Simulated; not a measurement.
# CaF6Ti, PBE: a self-consistent calculation at fixed positions

Program: an electronic-structure code (development build), plane waves with its own PAW datasets. The cell is strained, with displaced atoms. It was generated, and needn't be a real material.

## Input

Lengths are in Å, energies in eV and positions fractional. Keys for the starting density, mixing and convergence are left out.

```yaml
crystal:
  lattice:
    - [2.845042, 1.712397, 4.628254]
    - [-2.863078, 1.664631, 4.656187]
    - [-2.895427, -4.992182, -0.020418]
  atoms:
    - { symbol: Ca, position: [0.999018, 0.495989, 0.508661] }
    - { symbol: F, position: [0.482752, 0.729996, 0.223312] }
    - { symbol: F, position: [0.976989, 0.198244, 0.692781] }
    - { symbol: F, position: [0.939579, 0.257527, 0.244625] }
    - { symbol: F, position: [0.540878, 0.287837, 0.783262] }
    - { symbol: F, position: [0.086297, 0.733742, 0.787231] }
    - { symbol: F, position: [0.026715, 0.759496, 0.284681] }
    - { symbol: Ti, position: [0.017095, 0.019256, 0.988824] }
kpoints:
  mp_grid: { grid: [5, 4, 4], shift: [0.0, 0.0, 0.5] }
magnetization:
  spin_polarized: false
scf:
  occupations: { method: fermi_dirac }
  lower_state_search: "off"
hamiltonian:
  pseudopotentials: { kind: paw }
  xc: pbe
basis:
  ecutwfc: 420
```

## Result

- Free energy: -9176.5116 eV per cell, -1147.0640 eV per atom (its zero depends on the PAW datasets)
- Energy extrapolated to zero smearing: -9176.5116 eV per cell
- Valence electrons: 64
- k-points at the start of the run: 40
- Spin: not polarised

Electrons near each atom are the smooth valence density's integral over a sphere (radii in Å: Ca 1.40, F 0.96, Ti 1.40). The spheres may overlap, only waves up to 11 Å⁻¹ are summed, and the values aren't ionic charges.

| Atom | Electrons |
|---|---|
| Ca 1 | 9.05 |
| F 2 | 6.74 |
| F 3 | 6.74 |
| F 4 | 6.71 |
| F 5 | 6.71 |
| F 6 | 6.71 |
| F 7 | 6.68 |
| Ti 8 | 11.51 |

Long-wave Fourier components of the smooth valence density, as its integral over the cell times exp(-iG·r), in electrons:

| h k l | d, Å | Re | Im |
|---|---|---|---|
| 1 0 -1 | 4.690 | -4.48 | -1.82 |
| 0 0 1 | 4.657 | 2.02 | 0.46 |
| 0 1 0 | 4.655 | 0.67 | -0.73 |
| 1 1 0 | 4.630 | 15.2 | -2.45 |
| 1 1 -1 | 4.067 | 26.7 | -3.29 |
| 0 1 1 | 4.053 | 25.3 | 1.62 |
| 1 0 0 | 3.982 | 26.3 | -0.98 |
| 1 0 -2 | 2.885 | 2.33 | -1.18 |
| 1 2 0 | 2.857 | 1.77 | -5.77 |
| 1 -1 -1 | 2.854 | 1.68 | -2.29 |
| 2 1 -1 | 2.847 | -0.45 | -1.04 |
| 0 1 -1 | 2.844 | 1.13 | 0.18 |
| 1 1 1 | 2.828 | 2.43 | 3.23 |
| 2 1 -2 | 2.457 | -2.30 | -4.12 |

This state isn't known to be the ground state.
